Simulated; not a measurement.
# Ir2O4, PBE +U: a self-consistent calculation at fixed positions

Program: an electronic-structure code (development build), plane waves with its own PAW datasets. The cell is a known structure type with other elements put in, at an estimated volume. It was generated, and needn't be a real material.

## Input

Lengths are in Å, energies in eV and positions fractional. Keys for the starting density, mixing and convergence are left out.

```yaml
crystal:
  lattice:
    - [4.57646709, 0.0, 0.0]
    - [0.0, 4.57646709, 0.0]
    - [0.0, 0.0, 3.00834831]
  atoms:
    - { symbol: Ir, position: [0.0, 0.0, 0.0], spin: 5.0 }
    - { symbol: Ir, position: [0.5, 0.5, 0.5], spin: 5.0 }
    - { symbol: O, position: [0.304, 0.304, 0.0] }
    - { symbol: O, position: [0.696, 0.696, 0.0] }
    - { symbol: O, position: [0.804, 0.196, 0.5] }
    - { symbol: O, position: [0.196, 0.804, 0.5] }
kpoints:
  mp_grid: { grid: [4, 4, 6], shift: [0.0, 0.0, 0.5] }
magnetization:
  spin_polarized: true
scf:
  occupations: { method: fermi_dirac }
hamiltonian:
  pseudopotentials: { kind: paw }
  xc: pbe
  hubbard:
    projectors: all-electron-ortho-atomic
    sites: [{ species: Ir, l: d, u_eff: 3.11 }]
basis:
  ecutwfc: 420
```

## Result

- Free energy: -26130.2946 eV per cell, -4355.0491 eV per atom (its zero depends on the PAW datasets)
- Energy extrapolated to zero smearing: -26130.2458 eV per cell
- Valence electrons: 58
- k-points at the start of the run: 18
- Spin: collinear, with every site's spin moment under 0.01 μB

Electrons near each atom are the smooth valence density's integral over a sphere (radii in Å: Ir 1.40, O 0.95). The spheres may overlap, only waves up to 11 Å⁻¹ are summed, and the values aren't ionic charges.

| Atom | Electrons |
|---|---|
| Ir 1 | 16.75 |
| Ir 2 | 16.75 |
| O 3 | 5.80 |
| O 4 | 5.80 |
| O 5 | 5.80 |
| O 6 | 5.80 |

Long-wave Fourier components of the smooth valence density, as its integral over the cell times exp(-iG·r), in electrons:

| h k l | d, Å | Re | Im |
|---|---|---|---|
| 1 1 0 | 3.236 | 22.9 | 0.00 |
| 1 -1 0 | 3.236 | 22.9 | 0.00 |
| 0 1 1 | 2.514 | 11.1 | 0.00 |
| 0 1 -1 | 2.514 | 11.1 | 0.00 |
| 1 0 1 | 2.514 | 11.1 | 0.00 |
| 1 0 -1 | 2.514 | 11.1 | 0.00 |
| 0 2 0 | 2.288 | 3.40 | 0.00 |
| 2 0 0 | 2.288 | 3.40 | 0.00 |
| 1 1 1 | 2.203 | -12.0 | 0.00 |
| 1 1 -1 | 2.203 | -12.0 | 0.00 |
| 1 -1 1 | 2.203 | 12.0 | 0.00 |
| 1 -1 -1 | 2.203 | 12.0 | 0.00 |
| 1 2 0 | 2.047 | 7.36 | 0.00 |
| 1 -2 0 | 2.047 | -7.36 | 0.00 |

This state isn't known to be the ground state.
